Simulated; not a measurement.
# BaCoO3, a composed functional: a self-consistent calculation at fixed positions

Program: an electronic-structure code (development build), plane waves with its own PAW datasets. The cell is a known structure type with other elements put in, at an estimated volume. It was generated, and needn't be a real material.

## Input

Lengths are in Å, energies in eV and positions fractional. Keys for the starting density, mixing and convergence are left out.

```yaml
crystal:
  lattice:
    - [-3.928637, 0.0, 0.0]
    - [0.0, -2.797555, 2.806184]
    - [0.0, 2.797555, 2.806184]
  atoms:
    - { symbol: Ba, position: [0.0, 0.0, 0.0] }
    - { symbol: Co, position: [0.5, 0.5079, 0.5079], spin: 3.0 }
    - { symbol: O, position: [0.0, 0.4921, 0.4921] }
    - { symbol: O, position: [0.5, 0.99371, 0.50251] }
    - { symbol: O, position: [0.5, 0.50251, 0.99371] }
kpoints:
  mp_grid: { grid: [5, 5, 5], shift: [0, 0, 0] }
magnetization:
  spin_polarized: true
scf:
  occupations: { method: fermi_dirac, width: 0.0353 }
hamiltonian:
  pseudopotentials: { kind: paw }
  xc:
    exchange: pbe
    correlation: pbe
    exx: { coeff: 0.173, omega: 0.279 }
basis:
  ecutwfc: 420
```

## Result

- Free energy: -12779.6877 eV per cell, -2555.9375 eV per atom (its zero depends on the PAW datasets)
- Energy extrapolated to zero smearing: -12779.6858 eV per cell
- Valence electrons: 45
- k-points at the start of the run: 27
- Spin: collinear
- Total spin moment of the cell: about 3.0 μB

Electrons near each atom are the smooth valence density's integral over a sphere (radii in Å: Ba 1.40, Co 1.39, O 0.95). The spheres may overlap, only waves up to 11 Å⁻¹ are summed, and the values aren't ionic charges. The spin moments are the program's own, from other spheres that don't overlap.

| Atom | Electrons | Spin moment, μB |
|---|---|---|
| Ba 1 | 7.43 | 0.01 |
| Co 2 | 17.03 | 2.48 |
| O 3 | 5.64 | -0.01 |
| O 4 | 5.64 | 0.16 |
| O 5 | 5.64 | 0.16 |

Long-wave Fourier components of the smooth valence density, as the integral over the cell of the density times exp(-iG·r), in electrons:

| h k l | d, Å | Re | Im |
|---|---|---|---|
| 0 0 1 | 3.962 | -13.7 | 0.72 |
| 0 1 0 | 3.962 | -13.7 | 0.72 |
| 1 0 0 | 3.929 | -13.6 | 0.00 |
| 0 1 1 | 2.806 | 10.4 | -0.97 |
| 0 1 -1 | 2.798 | 10.6 | 0.00 |
| 1 0 1 | 2.790 | 10.5 | -1.05 |
| 1 0 -1 | 2.790 | 10.5 | 1.05 |
| 1 1 0 | 2.790 | 10.5 | -1.05 |
| 1 -1 0 | 2.790 | 10.5 | 1.05 |
| 1 1 1 | 2.284 | 1.95 | 1.58 |
| 1 -1 -1 | 2.284 | 1.95 | -1.58 |
| 1 1 -1 | 2.279 | 1.85 | 0.00 |
| 1 -1 1 | 2.279 | 1.85 | 0.00 |
| 0 0 2 | 1.981 | 19.1 | -0.50 |

This state isn't known to be the ground state. A hybrid can settle in a wrong state on a partly filled d or f shell, so these values are doubtful.
